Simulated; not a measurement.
# F12Ag2Au2, r2SCAN: a self-consistent calculation at fixed positions

Program: an electronic-structure code (development build), plane waves with its own PAW datasets. The cell is a known structure type with other elements put in, then strained and with its atoms displaced. It was generated, and needn't be a real material.

## Input

Lengths are in Å, energies in eV and positions fractional. Keys for the starting density, mixing and convergence are left out.

```yaml
crystal:
  lattice:
    - [5.054796, -0.003851, 0.134423]
    - [-0.004146, 5.652238, 0.091258]
    - [-1.399211, 0.135419, 8.654859]
  atoms:
    - { symbol: F, position: [0.383395, 0.029619, 0.300945] }
    - { symbol: F, position: [0.621979, 0.555698, 0.714735] }
    - { symbol: F, position: [0.792229, 0.890577, 0.440892] }
    - { symbol: F, position: [0.215323, 0.41951, 0.589475] }
    - { symbol: F, position: [0.729855, 0.425249, 0.351955] }
    - { symbol: F, position: [0.26009, 0.011775, 0.622683] }
    - { symbol: F, position: [0.317835, 0.009891, 0.97056] }
    - { symbol: F, position: [0.737421, 0.514598, 0.060642] }
    - { symbol: F, position: [0.190234, 0.412347, 0.923044] }
    - { symbol: F, position: [0.805471, 0.923139, 0.072875] }
    - { symbol: Ag, position: [0.486735, 0.23075, 0.662542] }
    - { symbol: Ag, position: [0.588059, 0.728102, 0.327606] }
    - { symbol: Au, position: [0.240852, 0.255675, 0.075222] }
    - { symbol: Au, position: [0.763016, 0.741897, 0.892423] }
    - { symbol: F, position: [0.265093, 0.563821, 0.241463] }
    - { symbol: F, position: [0.806402, 0.058142, 0.76574] }
kpoints:
  mp_grid: { grid: [4, 3, 2], shift: [0.5, 0.0, 0.5] }
magnetization:
  spin_polarized: false
scf:
  occupations: { method: fermi_dirac }
  lower_state_search: "off"
hamiltonian:
  pseudopotentials: { kind: paw }
  xc: r2scan
basis:
  ecutwfc: 500
```

## Result

- Free energy: -51228.1107 eV per cell, -3201.7569 eV per atom (its zero depends on the PAW datasets)
- Energy extrapolated to zero smearing: -51228.1080 eV per cell
- Valence electrons: 160
- k-points at the start of the run: 12
- Spin: not polarised

Electrons near each atom are the smooth valence density's integral over a sphere (radii in Å: F 0.96, Ag 1.40, Au 1.40). The spheres may overlap, only waves up to 11 Å⁻¹ are summed, and the values aren't ionic charges.

| Atom | Electrons |
|---|---|
| F 1 | 6.67 |
| F 2 | 6.75 |
| F 3 | 6.90 |
| F 4 | 6.72 |
| F 5 | 6.69 |
| F 6 | 6.80 |
| F 7 | 6.82 |
| F 8 | 6.66 |
| F 9 | 7.15 |
| F 10 | 6.70 |
| Ag 11 | 19.19 |
| Ag 12 | 19.37 |
| Au 13 | 19.23 |
| Au 14 | 18.03 |
| F 15 | 6.68 |
| F 16 | 6.69 |

Long-wave Fourier components of the smooth valence density, as the integral over the cell of the density times exp(-iG·r), in electrons:

| h k l | d, Å | Re | Im |
|---|---|---|---|
| 0 0 1 | 8.686 | 13.1 | 1.75 |
| 0 1 0 | 5.650 | -1.01 | -1.43 |
| 1 0 0 | 5.011 | -31.6 | 7.26 |
| 0 1 1 | 4.806 | 14.5 | 5.82 |
| 0 1 -1 | 4.669 | -17.9 | -6.20 |
| 1 0 -1 | 4.615 | 22.0 | -5.43 |
| 0 0 2 | 4.343 | -3.18 | -0.36 |
| 1 0 1 | 4.110 | 12.6 | -1.28 |
| 1 1 0 | 3.755 | -43.4 | -0.40 |
| 1 -1 0 | 3.743 | 44.0 | -3.30 |
| 1 -1 -1 | 3.599 | 0.48 | -0.66 |
| 1 1 -1 | 3.550 | 0.88 | -3.90 |
| 1 0 -2 | 3.523 | 54.2 | -10.7 |
| 0 1 2 | 3.497 | -37.2 | -6.25 |

This state isn't known to be the ground state.
